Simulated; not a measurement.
# Au6Cd10, revPBE: a self-consistent calculation at fixed positions

Program: an electronic-structure code (development build), plane waves with its own PAW datasets. The cell is a known structure type with other elements put in, at an estimated volume, with no exact symmetry. It was generated, and needn't be a real material.

## Input

Lengths are in Å, energies in eV and positions fractional. Keys for the starting density, mixing and convergence are left out.

```yaml
crystal:
  lattice:
    - [-0.09800135, -0.04282629, 5.30741088]
    - [5.30020111, -5.4811842, 2.59840658]
    - [5.37771537, 5.46069711, -2.79484959]
  atoms:
    - { symbol: Au, position: [0.632818, 0.523962, 0.807491] }
    - { symbol: Au, position: [0.171445, 0.144121, 0.521677] }
    - { symbol: Au, position: [0.321291, 0.489726, 0.170699] }
    - { symbol: Au, position: [0.863725, 0.835342, 0.500571] }
    - { symbol: Au, position: [0.252881, 0.017745, 0.975141] }
    - { symbol: Au, position: [0.748219, 0.966379, 0.002793] }
    - { symbol: Cd, position: [0.228086, 0.839113, 0.301678] }
    - { symbol: Cd, position: [0.057855, 0.676172, 0.84286] }
    - { symbol: Cd, position: [0.823898, 0.151274, 0.683342] }
    - { symbol: Cd, position: [0.887166, 0.299986, 0.146855] }
    - { symbol: Cd, position: [0.348834, 0.312594, 0.84346] }
    - { symbol: Cd, position: [0.391619, 0.865204, 0.689737] }
    - { symbol: Cd, position: [0.737789, 0.670437, 0.123968] }
    - { symbol: Cd, position: [0.54461, 0.148703, 0.319623] }
    - { symbol: Cd, position: [0.769571, 0.473229, 0.493251] }
    - { symbol: Cd, position: [0.25116, 0.497177, 0.514576] }
kpoints:
  mp_grid: { grid: [4, 3, 3], shift: [0.5, 0.0, 0.0] }
magnetization:
  spin_polarized: false
scf:
  occupations: { method: fermi_dirac }
  lower_state_search: "off"
hamiltonian:
  pseudopotentials: { kind: paw }
  xc: revpbe
basis:
  ecutwfc: 420
```

## Result

- Free energy: -161559.3735 eV per cell, -10097.4608 eV per atom (its zero depends on the PAW datasets)
- Energy extrapolated to zero smearing: -161559.3045 eV per cell
- Valence electrons: 314
- k-points at the start of the run: 18
- Spin: not polarised

Electrons near each atom are the smooth valence density's integral over a sphere (radii in Å: Au 1.40, Cd 1.40). The spheres may overlap, only waves up to 11 Å⁻¹ are summed, and the values aren't ionic charges.

| Atom | Electrons |
|---|---|
| Au 1 | 18.01 |
| Au 2 | 17.99 |
| Au 3 | 17.86 |
| Au 4 | 17.87 |
| Au 5 | 17.99 |
| Au 6 | 18.00 |
| Cd 7 | 18.73 |
| Cd 8 | 18.77 |
| Cd 9 | 18.88 |
| Cd 10 | 18.70 |
| Cd 11 | 18.82 |
| Cd 12 | 18.96 |
| Cd 13 | 18.80 |
| Cd 14 | 18.75 |
| Cd 15 | 18.89 |
| Cd 16 | 18.96 |

Long-wave Fourier components of the smooth valence density, as its integral over the cell times exp(-iG·r), in electrons:

| h k l | d, Å | Re | Im |
|---|---|---|---|
| 0 1 0 | 7.641 | -3.47 | -1.24 |
| 0 0 1 | 7.609 | -5.82 | 9.68 |
| 0 1 -1 | 5.449 | 3.00 | 4.71 |
| 0 1 1 | 5.336 | 0.55 | 8.46 |
| 1 0 -1 | 4.821 | -14.0 | 8.33 |
| 1 1 -1 | 4.800 | -13.4 | 0.55 |
| 1 0 0 | 4.739 | -0.09 | -4.05 |
| 1 1 0 | 4.682 | 5.56 | 2.73 |
| 0 2 0 | 3.821 | 14.5 | -0.84 |
| 0 0 2 | 3.804 | 7.44 | -6.81 |
| 1 1 -2 | 3.634 | 2.28 | 7.00 |
| 1 0 -2 | 3.626 | 2.24 | 24.6 |
| 1 -1 -1 | 3.607 | 8.96 | -11.1 |
| 1 -1 0 | 3.588 | 2.90 | -15.9 |

This state isn't known to be the ground state.
